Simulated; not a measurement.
# B4P2Fe10, r2SCAN: a self-consistent calculation at fixed positions

Program: an electronic-structure code (development build), plane waves with its own PAW datasets. The cell is a slab in vacuum. It was generated, and needn't be a real material.

## Input

Lengths are in Å, energies in eV and positions fractional. Keys for the starting density, mixing and convergence are left out.

```yaml
crystal:
  lattice:
    - [5.494692, 0.0, 0.0]
    - [2.749163, 5.896193, 0.0]
    - [0.0, 0.0, 15.420284]
  atoms:
    - { symbol: B, position: [0.211287, 0.381658, 0.242314] }
    - { symbol: B, position: [0.084811, 0.126939, 0.082361] }
    - { symbol: B, position: [0.641701, 0.017061, 0.014482] }
    - { symbol: B, position: [0.761253, 0.286101, 0.168038] }
    - { symbol: P, position: [0.222093, 0.551797, 0.054623] }
    - { symbol: P, position: [0.618951, 0.826467, 0.221217] }
    - { symbol: Fe, position: [0.788649, 0.434083, 0.291997] }
    - { symbol: Fe, position: [0.412703, 0.202179, 0.132783] }
    - { symbol: Fe, position: [0.130896, 0.06553, 0.246736] }
    - { symbol: Fe, position: [0.41537, 0.835096, 0.058596] }
    - { symbol: Fe, position: [0.88345, 0.923236, 0.116038] }
    - { symbol: Fe, position: [0.61931, 0.120601, 0.285732] }
    - { symbol: Fe, position: [0.386738, 0.563578, 0.192759] }
    - { symbol: Fe, position: [0.653918, 0.319604, 0.029202] }
    - { symbol: Fe, position: [0.99445, 0.743801, 0.307595] }
    - { symbol: Fe, position: [0.022322, 0.470949, 0.142489] }
kpoints:
  mp_grid: { grid: [4, 3, 1], shift: [0.5, 0.5, 0.0] }
magnetization:
  spin_polarized: false
scf:
  occupations: { method: fermi_dirac, width: 0.0663 }
  lower_state_search: "off"
hamiltonian:
  pseudopotentials: { kind: paw }
  xc: r2scan
basis:
  ecutwfc: 500
```

## Result

- Free energy: -46984.0059 eV per cell, -2936.5004 eV per atom (its zero depends on the PAW datasets)
- Energy extrapolated to zero smearing: -46983.7642 eV per cell
- Valence electrons: 182
- k-points at the start of the run: 6
- Spin: not polarised

Electrons near each atom are the smooth valence density's integral over a sphere (radii in Å: B 1.15, P 1.39, Fe 1.40). The spheres may overlap, only waves up to 11 Å⁻¹ are summed, and the values aren't ionic charges.

| Atom | Electrons |
|---|---|
| B 1 | 3.21 |
| B 2 | 2.75 |
| B 3 | 2.70 |
| B 4 | 2.88 |
| P 5 | 5.27 |
| P 6 | 4.89 |
| Fe 7 | 15.61 |
| Fe 8 | 16.61 |
| Fe 9 | 15.60 |
| Fe 10 | 15.62 |
| Fe 11 | 16.05 |
| Fe 12 | 15.76 |
| Fe 13 | 16.17 |
| Fe 14 | 15.89 |
| Fe 15 | 15.44 |
| Fe 16 | 16.87 |

Long-wave Fourier components of the smooth valence density, as its integral over the cell times exp(-iG·r), in electrons:

| h k l | d, Å | Re | Im |
|---|---|---|---|
| 0 0 1 | 15.420 | 67.5 | -132 |
| 0 0 2 | 7.710 | -42.9 | -56.3 |
| 0 1 0 | 5.896 | 0.81 | -13.4 |
| 0 1 1 | 5.507 | -7.14 | -7.01 |
| 0 1 -1 | 5.507 | 10.7 | -8.69 |
| 0 0 3 | 5.140 | 3.66 | 1.66 |
| 1 1 0 | 4.981 | 9.28 | 18.0 |
| 1 0 0 | 4.980 | -2.32 | 8.10 |
| 1 1 1 | 4.740 | 20.3 | 2.61 |
| 1 1 -1 | 4.740 | -8.28 | 6.28 |
| 1 0 1 | 4.739 | -13.7 | -12.9 |
| 1 0 -1 | 4.739 | -20.3 | 3.55 |
| 0 1 2 | 4.684 | -2.33 | 4.14 |
| 0 1 -2 | 4.684 | 10.2 | 3.44 |

This state isn't known to be the ground state.
